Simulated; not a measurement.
# SmPd2Ga2, r2SCAN: a self-consistent calculation at fixed positions

Program: an electronic-structure code (development build), plane waves with its own PAW datasets. The cell matches entry 4312427 of the Crystallography Open Database, at 1.002 times its volume per atom.

## Input

Lengths are in Å, energies in eV and positions fractional. Keys for the starting density, mixing and convergence are left out.

```yaml
crystal:
  lattice:
    - [-2.10998017, 2.10998017, 5.21065533]
    - [2.10998017, -2.10998017, 5.21065533]
    - [2.10998017, 2.10998017, -5.21065533]
  atoms:
    - { symbol: Sm, position: [0.0, 0.0, 0.0], spin: 5.0 }
    - { symbol: Pd, position: [0.75, 0.25, 0.5], spin: 1.0 }
    - { symbol: Pd, position: [0.25, 0.75, 0.5], spin: 1.0 }
    - { symbol: Ga, position: [0.3814, 0.3814, 0.0] }
    - { symbol: Ga, position: [0.6186, 0.6186, 0.0] }
kpoints:
  mp_grid: { grid: [5, 5, 6], shift: [0.0, 0.0, 0.0] }
magnetization:
  spin_polarized: true
scf:
  occupations: { method: fermi_dirac }
hamiltonian:
  pseudopotentials: { kind: paw }
  xc: r2scan
basis:
  ecutwfc: 500
```

## Result

- Free energy: -29814.2102 eV per cell, -5962.8420 eV per atom (its zero depends on the PAW datasets)
- Energy extrapolated to zero smearing: -29814.1306 eV per cell
- Valence electrons: 78
- k-points at the start of the run: 76 (the crystal's symmetry wasn't imposed)
- Spin: collinear
- Total spin moment of the cell: about 6.0 μB

Electrons near each atom are the smooth valence density's integral over a sphere (radii in Å: Sm 1.40, Pd 1.40, Ga 1.40). The spheres may overlap, only waves up to 11 Å⁻¹ are summed, and the values aren't ionic charges. The spin moments are the program's own, from other spheres that don't overlap.

| Atom | Electrons | Spin moment, μB |
|---|---|---|
| Sm 1 | 13.70 | 5.62 |
| Pd 2 | 17.50 | 0.04 |
| Pd 3 | 17.50 | 0.04 |
| Ga 4 | 12.39 | 0.01 |
| Ga 5 | 12.39 | 0.01 |

Long-wave Fourier components of the smooth valence density, as its integral over the cell times exp(-iG·r), in electrons:

| h k l | d, Å | Re | Im |
|---|---|---|---|
| 1 1 -1 | 5.211 | -16.5 | 0.00 |
| 1 0 -1 | 3.911 | -4.41 | 0.00 |
| 0 1 0 | 3.911 | -4.41 | 0.00 |
| 0 1 -1 | 3.911 | -4.41 | 0.00 |
| 1 0 0 | 3.911 | -4.41 | 0.00 |
| 0 0 1 | 2.984 | 3.52 | 0.00 |
| 1 -1 0 | 2.984 | 3.53 | 0.00 |
| 1 2 -2 | 2.682 | 18.2 | 0.00 |
| 1 2 -1 | 2.682 | 18.2 | 0.00 |
| 2 1 -2 | 2.682 | 18.2 | 0.00 |
| 2 1 -1 | 2.682 | 18.2 | 0.00 |
| 2 2 -2 | 2.605 | 11.5 | 0.00 |
| 2 0 -1 | 2.589 | 29.2 | 0.00 |
| 0 2 -1 | 2.589 | 29.2 | 0.00 |

This state isn't known to be the ground state. An open f shell has many self-consistent states, and a run often ends in a higher one.
